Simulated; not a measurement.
# I2O2Cl2Ce2Zn6Ge3, PBE: a self-consistent calculation at fixed positions

Program: an electronic-structure code (development build), plane waves with its own PAW datasets. The cell is a stack of two films. It was generated, and needn't be a real material.

## Input

Lengths are in Å, energies in eV and positions fractional. Keys for the starting density, mixing and convergence are left out.

```yaml
crystal:
  lattice:
    - [3.819842, 0.032358, -0.001558]
    - [0.066746, 7.951434, 0.058295]
    - [-0.004754, 0.086248, 11.587104]
  atoms:
    - { symbol: I, position: [0.385167, 0.031812, 0.08336] }
    - { symbol: I, position: [0.902439, 0.747463, 0.231166] }
    - { symbol: O, position: [0.904603, 0.850569, 0.100343] }
    - { symbol: O, position: [0.379147, 0.902968, 0.254617] }
    - { symbol: Cl, position: [0.952531, 0.217459, 0.086245] }
    - { symbol: Cl, position: [0.414499, 0.51593, 0.253703] }
    - { symbol: Ce, position: [0.12183, 0.061194, 0.868856] }
    - { symbol: Ce, position: [0.156914, 0.067546, 0.483799] }
    - { symbol: Zn, position: [0.632419, 0.422904, 0.851452] }
    - { symbol: Zn, position: [0.684012, 0.861791, 0.711167] }
    - { symbol: Zn, position: [0.669877, 0.434572, 0.497946] }
    - { symbol: Ge, position: [0.590168, 0.795021, 0.468854] }
    - { symbol: Ge, position: [0.620773, 0.169875, 0.67258] }
    - { symbol: Ge, position: [0.609853, 0.75482, 0.924819] }
    - { symbol: Zn, position: [0.174672, 0.694293, 0.575093] }
    - { symbol: Zn, position: [0.177505, 0.427141, 0.688746] }
    - { symbol: Zn, position: [0.175525, 0.662852, 0.789231] }
kpoints:
  mp_grid: { grid: [5, 3, 2], shift: [0.5, 0.5, 0.0] }
magnetization:
  spin_polarized: false
scf:
  occupations: { method: fermi_dirac }
  lower_state_search: "off"
hamiltonian:
  pseudopotentials: { kind: paw }
  xc: pbe
basis:
  ecutwfc: 420
```

## Result

- Free energy: -64260.2160 eV per cell, -3780.0127 eV per atom (its zero depends on the PAW datasets)
- Energy extrapolated to zero smearing: -64259.9767 eV per cell
- Valence electrons: 198
- k-points at the start of the run: 16
- Spin: not polarised

Electrons near each atom are the smooth valence density's integral over a sphere (radii in Å: I 1.40, O 0.95, Cl 1.28, Ce 1.40, Zn 1.40, Ge 1.40). The spheres may overlap, only waves up to 11 Å⁻¹ are summed, and the values aren't ionic charges.

| Atom | Electrons |
|---|---|
| I 1 | 15.44 |
| I 2 | 15.67 |
| O 3 | 5.89 |
| O 4 | 5.59 |
| Cl 5 | 6.45 |
| Cl 6 | 6.21 |
| Ce 7 | 9.51 |
| Ce 8 | 9.39 |
| Zn 9 | 11.10 |
| Zn 10 | 11.40 |
| Zn 11 | 10.95 |
| Ge 12 | 13.18 |
| Ge 13 | 13.03 |
| Ge 14 | 12.91 |
| Zn 15 | 11.62 |
| Zn 16 | 11.43 |
| Zn 17 | 11.62 |

Long-wave Fourier components of the smooth valence density, as its integral over the cell times exp(-iG·r), in electrons:

| h k l | d, Å | Re | Im |
|---|---|---|---|
| 0 0 1 | 11.586 | -4.38 | 26.8 |
| 0 1 0 | 7.950 | 14.3 | 35.1 |
| 0 1 1 | 6.601 | 28.0 | -16.8 |
| 0 1 -1 | 6.510 | 3.81 | 12.6 |
| 0 0 2 | 5.793 | -6.52 | -15.9 |
| 0 1 2 | 4.715 | 2.22 | -21.8 |
| 0 1 -2 | 4.649 | 22.3 | 8.03 |
| 0 2 0 | 3.975 | -12.7 | 6.59 |
| 0 0 3 | 3.862 | -24.4 | -0.47 |
| 1 0 0 | 3.819 | -17.9 | 6.32 |
| 0 2 1 | 3.777 | 8.25 | -6.96 |
| 0 2 -1 | 3.743 | 0.96 | -3.25 |
| 1 0 -1 | 3.628 | 3.38 | 5.95 |
| 1 0 1 | 3.626 | 2.14 | -7.97 |

This state isn't known to be the ground state.
